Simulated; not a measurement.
# BiN2Cr2, PBE: a self-consistent calculation at fixed positions

Program: an electronic-structure code (development build), plane waves with its own PAW datasets. The cell is a known structure type with other elements put in, then strained and with its atoms displaced. It was generated, and needn't be a real material.

## Input

Lengths are in Å, energies in eV and positions fractional. Keys for the starting density, mixing and convergence are left out.

```yaml
crystal:
  lattice:
    - [0.003652, 3.569652, 0.027387]
    - [3.536078, 0.003652, 0.026839]
    - [1.725012, 1.740884, -5.884774]
  atoms:
    - { symbol: Bi, position: [0.937587, 0.024136, 0.003074] }
    - { symbol: "N", position: [0.259135, 0.69551, 0.492563] }
    - { symbol: "N", position: [0.728598, 0.180903, 0.516659] }
    - { symbol: Cr, position: [0.307863, 0.382826, 0.325289] }
    - { symbol: Cr, position: [0.638875, 0.663031, 0.66621] }
kpoints:
  mp_grid: { grid: [5, 5, 3], shift: [0.0, 0.0, 0.0] }
magnetization:
  spin_polarized: false
scf:
  occupations: { method: fermi_dirac, width: 0.0109 }
  lower_state_search: "off"
hamiltonian:
  pseudopotentials: { kind: paw }
  xc: pbe
basis:
  ecutwfc: 420
```

## Result

- Free energy: -19917.5599 eV per cell, -3983.5120 eV per atom (its zero depends on the PAW datasets)
- Energy extrapolated to zero smearing: -19917.5583 eV per cell
- Valence electrons: 53
- k-points at the start of the run: 38
- Spin: not polarised

Electrons near each atom are the smooth valence density's integral over a sphere (radii in Å: Bi 1.40, N 1.02, Cr 1.40). The spheres may overlap, only waves up to 11 Å⁻¹ are summed, and the values aren't ionic charges.

| Atom | Electrons |
|---|---|
| Bi 1 | 12.82 |
| N 2 | 4.95 |
| N 3 | 4.83 |
| Cr 4 | 13.89 |
| Cr 5 | 13.86 |

Long-wave Fourier components of the smooth valence density, as its integral over the cell times exp(-iG·r), in electrons:

| h k l | d, Å | Re | Im |
|---|---|---|---|
| 0 0 1 | 5.911 | -8.50 | -0.29 |
| 1 0 0 | 3.432 | -2.48 | 1.72 |
| 1 0 1 | 3.402 | -1.67 | 1.27 |
| 0 1 0 | 3.402 | -3.56 | 0.65 |
| 0 1 1 | 3.373 | 1.57 | -0.51 |
| 0 0 2 | 2.955 | 4.46 | -1.23 |
| 1 0 -1 | 2.666 | 24.3 | 5.21 |
| 0 1 -1 | 2.652 | 22.5 | -4.10 |
| 1 0 2 | 2.625 | 23.1 | 6.02 |
| 0 1 2 | 2.612 | 22.6 | -3.04 |
| 1 1 1 | 2.514 | 17.1 | -0.11 |
| 1 -1 0 | 2.510 | 15.4 | 10.3 |
| 1 1 0 | 2.332 | 4.96 | 3.40 |
| 1 -1 -1 | 2.310 | 0.54 | -1.35 |

This state isn't known to be the ground state.
